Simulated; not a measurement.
# S8Sm4Ag2Cs2, r2SCAN: a self-consistent calculation at fixed positions

Program: an electronic-structure code (development build), plane waves with its own PAW datasets. The cell is a known structure type with other elements put in, at an estimated volume. It was generated, and needn't be a real material.

## Input

Lengths are in Å, energies in eV and positions fractional. Keys for the starting density, mixing and convergence are left out.

```yaml
crystal:
  lattice:
    - [4.077692, 0.0, 0.0]
    - [2.038846, -7.081193, 0.0]
    - [0.0, 0.0, -14.071557]
  atoms:
    - { symbol: S, position: [0.25978, 0.48044, 0.39159] }
    - { symbol: S, position: [0.74022, 0.51956, 0.89159] }
    - { symbol: S, position: [0.74022, 0.51956, 0.60841] }
    - { symbol: S, position: [0.25978, 0.48044, 0.10841] }
    - { symbol: Sm, position: [0.36592, 0.26816, 0.93875] }
    - { symbol: Sm, position: [0.63408, 0.73184, 0.43875] }
    - { symbol: Sm, position: [0.63408, 0.73184, 0.06125] }
    - { symbol: Sm, position: [0.36592, 0.26816, 0.56125] }
    - { symbol: Ag, position: [0.83369, 0.33262, 0.75] }
    - { symbol: Ag, position: [0.16631, 0.66738, 0.25] }
    - { symbol: S, position: [0.42192, 0.15616, 0.75] }
    - { symbol: S, position: [0.57808, 0.84384, 0.25] }
    - { symbol: Cs, position: [0.1072, 0.7856, 0.75] }
    - { symbol: Cs, position: [0.8928, 0.2144, 0.25] }
    - { symbol: S, position: [0.0, 0.0, 0.0] }
    - { symbol: S, position: [0.0, 0.0, 0.5] }
kpoints:
  mp_grid: { grid: [5, 3, 2], shift: [0.0, 0.0, 0.0] }
magnetization:
  spin_polarized: false
scf:
  occupations: { method: cold, width: 0.1077 }
hamiltonian:
  pseudopotentials: { kind: paw }
  xc: r2scan
basis:
  ecutwfc: 500
```

## Result

- Free energy: -66865.8021 eV per cell, -4179.1126 eV per atom (its zero depends on the PAW datasets)
- Energy extrapolated to zero smearing: -66865.8407 eV per cell
- Valence electrons: 168
- k-points at the start of the run: 16 (the crystal's symmetry wasn't imposed)
- Spin: not polarised

Electrons near each atom are the smooth valence density's integral over a sphere (radii in Å: S 1.32, Sm 1.40, Ag 1.40, Cs 1.40). The spheres may overlap, only waves up to 11 Å⁻¹ are summed, and the values aren't ionic charges.

| Atom | Electrons |
|---|---|
| S 1 | 5.47 |
| S 2 | 5.47 |
| S 3 | 5.47 |
| S 4 | 5.47 |
| Sm 5 | 13.63 |
| Sm 6 | 13.63 |
| Sm 7 | 13.63 |
| Sm 8 | 13.63 |
| Ag 9 | 18.39 |
| Ag 10 | 18.39 |
| S 11 | 5.52 |
| S 12 | 5.52 |
| Cs 13 | 6.72 |
| Cs 14 | 6.72 |
| S 15 | 5.34 |
| S 16 | 5.34 |

Long-wave Fourier components of the smooth valence density, as its integral over the cell times exp(-iG·r), in electrons:

| h k l | d, Å | Re | Im |
|---|---|---|---|
| 0 1 0 | 7.081 | -25.0 | 0.00 |
| 0 0 2 | 7.036 | -5.02 | 0.00 |
| 0 1 1 | 6.325 | 43.3 | 0.00 |
| 0 1 -1 | 6.325 | -43.3 | 0.00 |
| 0 1 2 | 4.991 | 9.69 | 0.00 |
| 0 1 -2 | 4.991 | 9.69 | 0.00 |
| 1 0 0 | 3.918 | -6.32 | 0.00 |
| 1 1 0 | 3.918 | -6.32 | 0.00 |
| 0 1 3 | 3.910 | 14.2 | 0.00 |
| 0 1 -3 | 3.910 | -14.2 | 0.00 |
| 1 0 1 | 3.775 | -13.6 | 0.00 |
| 1 0 -1 | 3.775 | 13.6 | 0.00 |
| 1 1 1 | 3.775 | 13.6 | 0.00 |
| 1 1 -1 | 3.775 | -13.6 | 0.00 |

This state isn't known to be the ground state.
